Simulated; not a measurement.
# F6YCs2Na, RPBE with spin-orbit coupling: a self-consistent calculation at fixed positions

Program: an electronic-structure code (development build), plane waves with its own PAW datasets. The cell is strained, with displaced atoms. It was generated, and needn't be a real material.

## Input

Lengths are in Å, energies in eV and positions fractional. Keys for the starting density, mixing and convergence are left out.

```yaml
crystal:
  lattice:
    - [0.07314, 4.705161, 4.635738]
    - [4.568905, 0.204692, 4.504186]
    - [4.516187, 4.520891, 0.25741]
  atoms:
    - { symbol: F, position: [0.760986, 0.238592, 0.302135] }
    - { symbol: F, position: [0.255206, 0.749657, 0.243063] }
    - { symbol: F, position: [0.199048, 0.780625, 0.743165] }
    - { symbol: F, position: [0.727417, 0.287071, 0.716597] }
    - { symbol: F, position: [0.244684, 0.236105, 0.754219] }
    - { symbol: F, position: [0.744153, 0.737849, 0.302028] }
    - { symbol: "Y", position: [0.000596, 0.977409, 0.988469] }
    - { symbol: Cs, position: [0.32239, 0.291127, 0.215976] }
    - { symbol: Cs, position: [0.72155, 0.724609, 0.763366] }
    - { symbol: Na, position: [0.559368, 0.466492, 0.505634] }
kpoints:
  mp_grid: { grid: [4, 4, 4], shift: [0.5, 0.0, 0.5] }
magnetization:
  noncollinear: true
  spin_orbit: true
scf:
  occupations: { method: fermi_dirac, width: 0.0146 }
hamiltonian:
  pseudopotentials: { kind: paw_fr }
  xc: rpbe
basis:
  ecutwfc: 420
```

## Result

- Free energy: -21590.3203 eV per cell, -2159.0320 eV per atom (its zero depends on the PAW datasets)
- Energy extrapolated to zero smearing: -21590.3203 eV per cell
- Valence electrons: 80
- k-points at the start of the run: 32
- Spin: spinor wavefunctions, with every site's spin moment under 0.01 μB

Electrons near each atom are the smooth valence density's integral over a sphere (radii in Å: F 0.96, Y 1.40, Cs 1.40, Na 1.40). The spheres may overlap, only waves up to 11 Å⁻¹ are summed, and the values aren't ionic charges.

| Atom | Electrons |
|---|---|
| F 1 | 6.72 |
| F 2 | 6.70 |
| F 3 | 6.75 |
| F 4 | 6.78 |
| F 5 | 6.71 |
| F 6 | 6.74 |
| Y 7 | 8.96 |
| Cs 8 | 6.75 |
| Cs 9 | 6.74 |
| Na 10 | 9.53 |

Long-wave Fourier components of the smooth valence density, as its integral over the cell times exp(-iG·r), in electrons:

| h k l | d, Å | Re | Im |
|---|---|---|---|
| 1 1 1 | 5.385 | 2.69 | 2.61 |
| 1 0 0 | 5.269 | -1.70 | 3.67 |
| 0 1 0 | 5.065 | -2.05 | -0.43 |
| 0 0 1 | 4.985 | -3.74 | 1.43 |
| 0 1 1 | 4.505 | 17.0 | 4.26 |
| 1 0 1 | 4.498 | 15.9 | -6.09 |
| 1 1 0 | 4.428 | 18.6 | -0.01 |
| 2 1 1 | 3.302 | 4.33 | -4.61 |
| 1 2 1 | 3.203 | 6.54 | 1.85 |
| 1 1 2 | 3.187 | 7.91 | -2.83 |
| 1 -1 0 | 3.179 | 7.62 | -9.64 |
| 1 0 -1 | 3.115 | 6.95 | -10.0 |
| 0 1 -1 | 3.027 | 6.74 | 2.05 |
| 2 1 2 | 2.786 | -4.07 | 6.02 |

This state isn't known to be the ground state.
